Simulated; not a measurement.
# Cr8Br8O8, r2SCAN: a self-consistent calculation at fixed positions

Program: an electronic-structure code (development build), plane waves with its own PAW datasets. The cell is a crystal's, with a point defect. It was generated, and needn't be a real material.

## Input

Lengths are in Å, energies in eV and positions fractional. Keys for the starting density, mixing and convergence are left out.

```yaml
crystal:
  lattice:
    - [8.010723, 0.20014, -0.192194]
    - [0.167448, 6.705996, 0.120973]
    - [-0.207965, 0.156457, 8.38393]
  atoms:
    - { symbol: Cr, position: [0.119786, 0.131063, 0.086331] }
    - { symbol: Cr, position: [0.161222, 0.602296, 0.079595] }
    - { symbol: Cr, position: [0.600405, 0.07648, 0.083229] }
    - { symbol: Cr, position: [0.628203, 0.615397, 0.110423] }
    - { symbol: Br, position: [0.370356, 0.356378, 0.902032] }
    - { symbol: Cr, position: [0.368657, 0.879462, 0.898799] }
    - { symbol: Cr, position: [0.860912, 0.399707, 0.8912] }
    - { symbol: Cr, position: [0.891072, 0.87376, 0.890337] }
    - { symbol: O, position: [0.106409, 0.403984, 0.960658] }
    - { symbol: O, position: [0.127907, 0.883542, 0.978239] }
    - { symbol: O, position: [0.647812, 0.347384, 0.946057] }
    - { symbol: O, position: [0.601673, 0.910806, 0.93818] }
    - { symbol: O, position: [0.368949, 0.133704, 0.026296] }
    - { symbol: O, position: [0.385916, 0.628979, 0.055816] }
    - { symbol: O, position: [0.857202, 0.122944, 0.078509] }
    - { symbol: O, position: [0.864703, 0.599992, 0.99056] }
    - { symbol: Br, position: [0.097949, 0.359172, 0.327554] }
    - { symbol: Br, position: [0.152232, 0.86626, 0.323475] }
    - { symbol: Br, position: [0.632385, 0.340298, 0.31076] }
    - { symbol: Br, position: [0.630545, 0.861586, 0.32632] }
    - { symbol: Br, position: [0.352847, 0.148883, 0.668935] }
    - { symbol: Br, position: [0.382538, 0.641124, 0.692003] }
    - { symbol: Br, position: [0.870814, 0.094501, 0.670268] }
    - { symbol: Cr, position: [0.886962, 0.648162, 0.647687] }
kpoints:
  mp_grid: { grid: [3, 3, 2], shift: [0.0, 0.0, 0.0] }
magnetization:
  spin_polarized: false
scf:
  occupations: { method: fermi_dirac }
  lower_state_search: "off"
hamiltonian:
  pseudopotentials: { kind: paw }
  xc: r2scan
basis:
  ecutwfc: 500
```

## Result

- Free energy: -53938.8005 eV per cell, -2247.4500 eV per atom (its zero depends on the PAW datasets)
- Energy extrapolated to zero smearing: -53938.2103 eV per cell
- Valence electrons: 216
- k-points at the start of the run: 10
- Spin: not polarised

Electrons near each atom are the smooth valence density's integral over a sphere (radii in Å: Cr 1.40, Br 1.40, O 0.95). The spheres may overlap, only waves up to 11 Å⁻¹ are summed, and the values aren't ionic charges.

| Atom | Electrons |
|---|---|
| Cr 1 | 13.52 |
| Cr 2 | 14.11 |
| Cr 3 | 14.38 |
| Cr 4 | 13.25 |
| Br 5 | 6.71 |
| Cr 6 | 13.76 |
| Cr 7 | 14.69 |
| Cr 8 | 13.43 |
| O 9 | 5.78 |
| O 10 | 5.74 |
| O 11 | 5.66 |
| O 12 | 5.80 |
| O 13 | 5.84 |
| O 14 | 5.72 |
| O 15 | 5.56 |
| O 16 | 5.86 |
| Br 17 | 6.07 |
| Br 18 | 6.07 |
| Br 19 | 6.13 |
| Br 20 | 6.14 |
| Br 21 | 6.11 |
| Br 22 | 6.14 |
| Br 23 | 6.14 |
| Cr 24 | 12.76 |

Long-wave Fourier components of the smooth valence density, as the integral over the cell of the density times exp(-iG·r), in electrons:

| h k l | d, Å | Re | Im |
|---|---|---|---|
| 0 0 1 | 8.372 | 96.9 | 5.63 |
| 1 0 0 | 7.996 | 7.92 | 6.85 |
| 0 1 0 | 6.696 | 2.95 | 10.7 |
| 1 0 -1 | 5.933 | 4.09 | -12.8 |
| 1 0 1 | 5.643 | -9.66 | 7.21 |
| 0 1 1 | 5.330 | -3.33 | -1.18 |
| 1 1 0 | 5.268 | -10.2 | -6.98 |
| 0 1 -1 | 5.134 | 14.4 | 0.34 |
| 1 -1 0 | 5.009 | -10.4 | -5.95 |
| 1 1 -1 | 4.464 | 3.44 | 1.18 |
| 1 1 1 | 4.454 | -0.32 | -14.8 |
| 1 -1 -1 | 4.417 | -24.9 | 7.89 |
| 1 -1 1 | 4.189 | 2.15 | 0.29 |
| 0 0 2 | 4.186 | 38.8 | -8.06 |

This state isn't known to be the ground state. Spin polarisation was switched off, and a magnetic state may lie much lower.
